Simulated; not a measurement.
# SeTb, r2SCAN: a self-consistent calculation at fixed positions

Program: an electronic-structure code (development build), plane waves with its own PAW datasets. The cell is a known structure type with other elements put in, at an estimated volume. It was generated, and needn't be a real material.

## Input

Lengths are in Å, energies in eV and positions fractional. Keys for the starting density, mixing and convergence are left out.

```yaml
crystal:
  lattice:
    - [0.0, 2.831974, 2.831974]
    - [2.831974, 0.0, 2.831974]
    - [2.831974, 2.831974, 0.0]
  atoms:
    - { symbol: Se, position: [0.5, 0.5, 0.5] }
    - { symbol: Tb, position: [0.0, 0.0, 0.0] }
kpoints:
  mp_grid: { grid: [6, 6, 6], shift: [0.0, 0.0, 0.0] }
magnetization:
  spin_polarized: false
scf:
  occupations: { method: fermi_dirac }
hamiltonian:
  pseudopotentials: { kind: paw }
  xc: r2scan
basis:
  ecutwfc: 500
```

## Result

- Free energy: -15433.8172 eV per cell, -7716.9086 eV per atom (its zero depends on the PAW datasets)
- Energy extrapolated to zero smearing: -15433.7420 eV per cell
- Valence electrons: 35
- k-points at the start of the run: 112 (the crystal's symmetry wasn't imposed)
- Spin: not polarised

Electrons near each atom are the smooth valence density's integral over a sphere (radii in Å: Se 1.40, Tb 1.40). The spheres may overlap, only waves up to 11 Å⁻¹ are summed, and the values aren't ionic charges.

| Atom | Electrons |
|---|---|
| Se 1 | 15.30 |
| Tb 2 | 16.94 |

Long-wave Fourier components of the smooth valence density, as its integral over the cell times exp(-iG·r), in electrons:

| h k l | d, Å | Re | Im |
|---|---|---|---|
| 0 0 1 | 3.270 | 0.83 | 0.00 |
| 0 1 0 | 3.270 | 0.83 | 0.00 |
| 1 0 0 | 3.270 | 0.83 | 0.00 |
| 1 1 1 | 3.270 | 0.83 | 0.00 |
| 0 1 1 | 2.832 | 21.6 | 0.00 |
| 1 0 1 | 2.832 | 21.7 | 0.00 |
| 1 1 0 | 2.832 | 21.7 | 0.00 |
| 0 1 -1 | 2.002 | 15.5 | 0.00 |
| 1 0 -1 | 2.002 | 15.5 | 0.00 |
| 1 1 2 | 2.002 | 15.5 | 0.00 |
| 1 2 1 | 2.002 | 15.5 | 0.00 |
| 1 -1 0 | 2.002 | 15.5 | 0.00 |
| 2 1 1 | 2.002 | 15.5 | 0.00 |
| 0 1 2 | 1.708 | -0.43 | 0.00 |

This state isn't known to be the ground state.
